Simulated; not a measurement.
# HgTb, a composed functional: a self-consistent calculation at fixed positions

Program: an electronic-structure code (development build), plane waves with its own PAW datasets. The cell is a known structure type with other elements put in, at an estimated volume. It was generated, and needn't be a real material.

## Input

Lengths are in Å, energies in eV and positions fractional. Keys for the starting density, mixing and convergence are left out.

```yaml
crystal:
  lattice:
    - [3.692318, 0.0, 0.0]
    - [0.0, 3.692318, 0.0]
    - [0.0, 0.0, 3.692318]
  atoms:
    - { symbol: Hg, position: [0.0, 0.0, 0.0] }
    - { symbol: Tb, position: [0.5, 0.5, 0.5], spin: 6.0 }
kpoints:
  mp_grid: { grid: [3, 3, 3], shift: [0, 0, 0] }
magnetization:
  spin_polarized: true
scf:
  occupations: { method: fermi_dirac }
hamiltonian:
  pseudopotentials: { kind: paw }
  xc:
    exchange: pbe
    correlation: pbe
    exx: [{ coeff: 0.353, omega: 1.027 }, { coeff: 0.076 }]
basis:
  ecutwfc: 420
```

## Result

The hybrid ran on the mesh above. Its free energy and density were then corrected to a 5×5×5 mesh, by adding the change that a PBE run showed between the two meshes.

- Free energy: -23763.2991 eV per cell, -11881.6496 eV per atom (its zero depends on the PAW datasets)
- Valence electrons: 39
- k-points at the start of the run: 4
- Spin: collinear
- Total spin moment of the cell: about 6.5 μB

Electrons near each atom are the smooth valence density's integral over a sphere (radii in Å: Hg 1.40, Tb 1.40). The spheres may overlap, only waves up to 11 Å⁻¹ are summed, and the values aren't ionic charges. The spin moments are the program's own, from other spheres that don't overlap.

| Atom | Electrons | Spin moment, μB |
|---|---|---|
| Hg 1 | 18.72 | 0.04 |
| Tb 2 | 16.65 | 6.19 |

Long-wave Fourier components of the smooth valence density, as its integral over the cell times exp(-iG·r), in electrons:

| h k l | d, Å | Re | Im |
|---|---|---|---|
| 0 0 1 | 3.692 | 1.36 | 0.00 |
| 0 1 0 | 3.692 | 1.36 | 0.00 |
| 1 0 0 | 3.692 | 1.36 | 0.00 |
| 0 1 1 | 2.611 | 21.1 | 0.00 |
| 0 1 -1 | 2.611 | 21.1 | 0.00 |
| 1 0 1 | 2.611 | 21.1 | 0.00 |
| 1 0 -1 | 2.611 | 21.1 | 0.00 |
| 1 1 0 | 2.611 | 21.1 | 0.00 |
| 1 -1 0 | 2.611 | 21.1 | 0.00 |
| 1 1 1 | 2.132 | 0.14 | 0.00 |
| 1 1 -1 | 2.132 | 0.14 | 0.00 |
| 1 -1 1 | 2.132 | 0.14 | 0.00 |
| 1 -1 -1 | 2.132 | 0.14 | 0.00 |
| 0 0 2 | 1.846 | 13.5 | 0.00 |

This state isn't known to be the ground state. An open f shell has many self-consistent states, and a run often ends in a higher one.
